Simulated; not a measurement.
# Pd4Ga4, r2SCAN with spin-orbit coupling: a self-consistent calculation at fixed positions

Program: an electronic-structure code (development build), plane waves with its own PAW datasets. The cell is strained, with displaced atoms. It was generated, and needn't be a real material.

## Input

Lengths are in Å, energies in eV and positions fractional. Keys for the starting density, mixing and convergence are left out.

```yaml
crystal:
  lattice:
    - [4.729762, 0.053044, -0.096431]
    - [0.053044, 4.746329, -0.012376]
    - [-0.096431, -0.012376, 4.757229]
  atoms:
    - { symbol: Pd, position: [0.389898, 0.386776, 0.378673] }
    - { symbol: Pd, position: [0.103089, 0.601561, 0.896469] }
    - { symbol: Pd, position: [0.895204, 0.10164, 0.611957] }
    - { symbol: Pd, position: [0.608308, 0.896287, 0.092046] }
    - { symbol: Ga, position: [0.107542, 0.10555, 0.088842] }
    - { symbol: Ga, position: [0.410218, 0.912198, 0.604004] }
    - { symbol: Ga, position: [0.594593, 0.409479, 0.905785] }
    - { symbol: Ga, position: [0.901983, 0.594229, 0.412806] }
kpoints:
  mp_grid: { grid: [4, 4, 4], shift: [0.0, 0.0, 0.5] }
magnetization:
  noncollinear: true
  spin_orbit: true
scf:
  occupations: { method: fermi_dirac, width: 0.0141 }
hamiltonian:
  pseudopotentials: { kind: paw_fr }
  xc: r2scan
basis:
  ecutwfc: 500
```

## Result

- Free energy: -43069.4297 eV per cell, -5383.6787 eV per atom (its zero depends on the PAW datasets)
- Energy extrapolated to zero smearing: -43069.4296 eV per cell
- Valence electrons: 124
- k-points at the start of the run: 32
- Spin: spinor wavefunctions, with every site's spin moment under 0.01 μB

Electrons near each atom are the smooth valence density's integral over a sphere (radii in Å: Pd 1.40, Ga 1.40). The spheres may overlap, only waves up to 11 Å⁻¹ are summed, and the values aren't ionic charges.

| Atom | Electrons |
|---|---|
| Pd 1 | 17.74 |
| Pd 2 | 17.78 |
| Pd 3 | 17.77 |
| Pd 4 | 17.76 |
| Ga 5 | 12.57 |
| Ga 6 | 12.44 |
| Ga 7 | 12.50 |
| Ga 8 | 12.45 |

Long-wave Fourier components of the smooth valence density, as the integral over the cell of the density times exp(-iG·r), in electrons:

| h k l | d, Å | Re | Im |
|---|---|---|---|
| 0 0 1 | 4.754 | 2.56 | 1.50 |
| 0 1 0 | 4.745 | 0.20 | -1.50 |
| 1 0 0 | 4.726 | -0.22 | -0.25 |
| 1 0 -1 | 3.422 | 0.50 | -8.18 |
| 1 1 0 | 3.386 | -3.50 | 6.85 |
| 0 1 -1 | 3.366 | 1.25 | 4.14 |
| 0 1 1 | 3.351 | -2.19 | 8.39 |
| 1 -1 0 | 3.312 | 0.82 | 6.21 |
| 1 0 1 | 3.286 | -3.05 | 6.33 |
| 1 1 -1 | 2.801 | -3.34 | -16.4 |
| 1 -1 -1 | 2.750 | -0.15 | 18.5 |
| 1 1 1 | 2.717 | -0.30 | 15.3 |
| 1 -1 1 | 2.686 | -1.94 | -15.4 |
| 0 0 2 | 2.377 | 20.2 | 0.18 |

This state isn't known to be the ground state.
